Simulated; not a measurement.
# SnHg2N2H4, r2SCAN: a self-consistent calculation at fixed positions

Program: an electronic-structure code (development build), plane waves with its own PAW datasets. The cell is a known structure type with other elements put in, at an estimated volume. It was generated, and needn't be a real material.

## Input

Lengths are in Å, energies in eV and positions fractional. Keys for the starting density, mixing and convergence are left out.

```yaml
crystal:
  lattice:
    - [0.0, 3.604397, 0.0]
    - [5.931879, -1.802198, 0.0]
    - [1.514616, 0.0, -5.38375]
  atoms:
    - { symbol: Sn, position: [0.0, 0.0, 0.0] }
    - { symbol: Hg, position: [0.8812, 0.7624, 0.7537] }
    - { symbol: Hg, position: [0.1188, 0.2376, 0.2463] }
    - { symbol: "N", position: [0.6067, 0.2134, 0.7706] }
    - { symbol: "N", position: [0.3933, 0.7866, 0.2294] }
    - { symbol: H, position: [0.61, 0.22, 0.566] }
    - { symbol: H, position: [0.39, 0.78, 0.434] }
    - { symbol: H, position: [0.701, 0.402, 0.7762] }
    - { symbol: H, position: [0.299, 0.598, 0.2238] }
kpoints:
  mp_grid: { grid: [5, 3, 4], shift: [0.5, 0.5, 0.5] }
magnetization:
  spin_polarized: false
scf:
  occupations: { method: fermi_dirac }
  lower_state_search: "off"
hamiltonian:
  pseudopotentials: { kind: paw }
  xc: r2scan
total_charge: -1
basis:
  ecutwfc: 500
```

## Result

- Free energy: -34511.8369 eV per cell, -3834.6485 eV per atom (its zero depends on the PAW datasets)
- Energy extrapolated to zero smearing: -34511.7894 eV per cell
- Valence electrons: 69
- k-points at the start of the run: 30
- Spin: not polarised

Electrons near each atom are the smooth valence density's integral over a sphere (radii in Å: Sn 1.40, Hg 1.40, N 1.02, H 0.66). The spheres may overlap, only waves up to 11 Å⁻¹ are summed, and the values aren't ionic charges.

| Atom | Electrons |
|---|---|
| Sn 1 | 13.08 |
| Hg 2 | 18.98 |
| Hg 3 | 18.98 |
| N 4 | 5.09 |
| N 5 | 5.09 |
| H 6 | 0.80 |
| H 7 | 0.80 |
| H 8 | 0.82 |
| H 9 | 0.82 |

Long-wave Fourier components of the smooth valence density, as its integral over the cell times exp(-iG·r), in electrons:

| h k l | d, Å | Re | Im |
|---|---|---|---|
| 0 1 0 | 5.710 | 15.4 | 0.00 |
| 0 0 1 | 5.384 | 12.2 | 0.00 |
| 0 1 1 | 4.586 | -11.7 | 0.00 |
| 0 1 -1 | 3.475 | 28.2 | 0.00 |
| 1 -1 0 | 3.437 | 22.1 | 0.00 |
| 1 0 0 | 3.437 | 22.1 | 0.00 |
| 1 0 1 | 3.011 | -14.0 | 0.00 |
| 1 -1 -1 | 3.011 | -14.0 | 0.00 |
| 0 2 1 | 2.864 | 5.70 | 0.00 |
| 0 2 0 | 2.855 | -22.5 | 0.00 |
| 1 0 -1 | 2.796 | 29.4 | 0.00 |
| 1 -1 1 | 2.796 | 29.4 | 0.00 |
| 0 1 2 | 2.738 | 5.02 | 0.00 |
| 0 0 2 | 2.692 | -21.8 | 0.00 |

This state isn't known to be the ground state.
